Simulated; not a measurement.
# Au2, r2SCAN: a self-consistent calculation at fixed positions

Program: an electronic-structure code (development build), plane waves with its own PAW datasets. The system is an isolated atom, molecule or cluster in a periodic box.

## Input

Lengths are in Å, energies in eV and positions fractional. Keys for the starting density, mixing and convergence are left out.

```yaml
crystal:
  lattice:
    - [9.638641, 0.0, 0.0]
    - [0.0, 11.865392, 0.0]
    - [0.0, 0.0, 9.405229]
  atoms:
    - { symbol: Au, position: [0.731883, 0.755714, 0.725022] }
    - { symbol: Au, position: [0.730228, 0.988531, 0.803153] }
kpoints:
  mp_grid: { grid: [1, 1, 1], shift: [0.0, 0.0, 0.0] }
magnetization:
  spin_polarized: false
scf:
  occupations: { method: cold, width: 0.2469 }
  lower_state_search: "off"
hamiltonian:
  pseudopotentials: { kind: paw }
  xc: r2scan
basis:
  ecutwfc: 500
```

## Result

- Free energy: -26322.0454 eV per cell, -13161.0227 eV per atom (its zero depends on the PAW datasets)
- Energy extrapolated to zero smearing: -26322.0454 eV per cell
- Valence electrons: 38
- k-points at the start of the run: 1
- Spin: not polarised

Electrons near each atom are the smooth valence density's integral over a sphere (radii in Å: Au 1.40). The spheres may overlap, only waves up to 11 Å⁻¹ are summed, and the values aren't ionic charges.

| Atom | Electrons |
|---|---|
| Au 1 | 17.60 |
| Au 2 | 17.60 |

Long-wave Fourier components of the smooth valence density, as its integral over the cell times exp(-iG·r), in electrons:

| h k l | d, Å | Re | Im |
|---|---|---|---|
| 0 1 0 | 11.865 | 19.1 | 19.8 |
| 1 0 0 | 9.639 | -4.28 | 35.8 |
| 0 0 1 | 9.405 | 3.09 | 34.8 |
| 1 1 0 | 7.481 | -20.9 | 15.8 |
| 1 -1 0 | 7.481 | 16.4 | 20.1 |
| 0 1 1 | 7.371 | -12.9 | 14.9 |
| 0 1 -1 | 7.371 | 24.0 | -19.3 |
| 1 0 1 | 6.731 | -33.2 | -1.01 |
| 1 0 -1 | 6.731 | 32.4 | 6.83 |
| 0 2 0 | 5.933 | -0.14 | 3.89 |
| 1 1 1 | 5.855 | -12.7 | -14.0 |
| 1 1 -1 | 5.855 | 15.6 | 24.9 |
| 1 -1 1 | 5.855 | -20.9 | 20.4 |
| 1 -1 -1 | 5.855 | 15.4 | -10.4 |

This state isn't known to be the ground state.
